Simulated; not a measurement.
# CoCl4, LDA: a self-consistent calculation at fixed positions

Program: an electronic-structure code (development build), plane waves with its own PAW datasets. The system is an isolated atom, molecule or cluster in a periodic box.

## Input

Lengths are in Å, energies in eV and positions fractional. Keys for the starting density, mixing and convergence are left out.

```yaml
crystal:
  lattice:
    - [12.733095, 0.0, 0.0]
    - [0.0, 12.733095, 0.0]
    - [0.0, 0.0, 12.733095]
  atoms:
    - { symbol: Co, position: [0.5, 0.5, 0.5], spin: -2.0 }
    - { symbol: Cl, position: [0.676196076, 0.5, 0.5] }
    - { symbol: Cl, position: [0.5, 0.676196076, 0.5] }
    - { symbol: Cl, position: [0.323803924, 0.5, 0.5] }
    - { symbol: Cl, position: [0.5, 0.323803924, 0.5] }
kpoints:
  mp_grid: { grid: [1, 1, 1], shift: [0.0, 0.0, 0.0] }
magnetization:
  spin_polarized: true
scf:
  occupations: { method: fermi_dirac }
  lower_state_search: "off"
hamiltonian:
  pseudopotentials: { kind: paw }
  xc: lda
basis:
  ecutwfc: 420
```

## Result

- Free energy: -9238.4469 eV per cell, -1847.6894 eV per atom (its zero depends on the PAW datasets)
- Valence electrons: 45
- Spin: collinear
- Total spin moment of the cell: about -2.9 μB

Electrons near each atom are the smooth valence density's integral over a sphere (radii in Å: Co 1.39, Cl 1.28). The spheres may overlap, only waves up to 11 Å⁻¹ are summed, and the values aren't ionic charges. The spin moments are the program's own, from other spheres that don't overlap.

| Atom | Electrons | Spin moment, μB |
|---|---|---|
| Co 1 | 16.47 | -1.88 |
| Cl 2 | 6.04 | -0.17 |
| Cl 3 | 6.04 | -0.17 |
| Cl 4 | 6.04 | -0.17 |
| Cl 5 | 6.04 | -0.17 |

Long-wave Fourier components of the smooth valence density, as its integral over the cell times exp(-iG·r), in electrons:

| h k l | d, Å | Re | Im |
|---|---|---|---|
| 0 0 1 | 12.733 | -43.5 | 0.00 |
| 0 1 0 | 12.733 | -36.0 | 0.00 |
| 1 0 0 | 12.733 | -36.0 | 0.00 |
| 0 1 1 | 9.004 | 34.9 | 0.00 |
| 0 1 -1 | 9.004 | 34.9 | 0.00 |
| 1 0 1 | 9.004 | 34.9 | 0.00 |
| 1 0 -1 | 9.004 | 34.9 | 0.00 |
| 1 1 0 | 9.004 | 27.8 | 0.00 |
| 1 -1 0 | 9.004 | 27.8 | 0.00 |
| 1 1 1 | 7.351 | -27.0 | 0.00 |
| 1 1 -1 | 7.351 | -27.0 | 0.00 |
| 1 -1 1 | 7.351 | -27.0 | 0.00 |
| 1 -1 -1 | 7.351 | -27.0 | 0.00 |
| 0 0 2 | 6.367 | 39.4 | 0.00 |

This state isn't known to be the ground state.
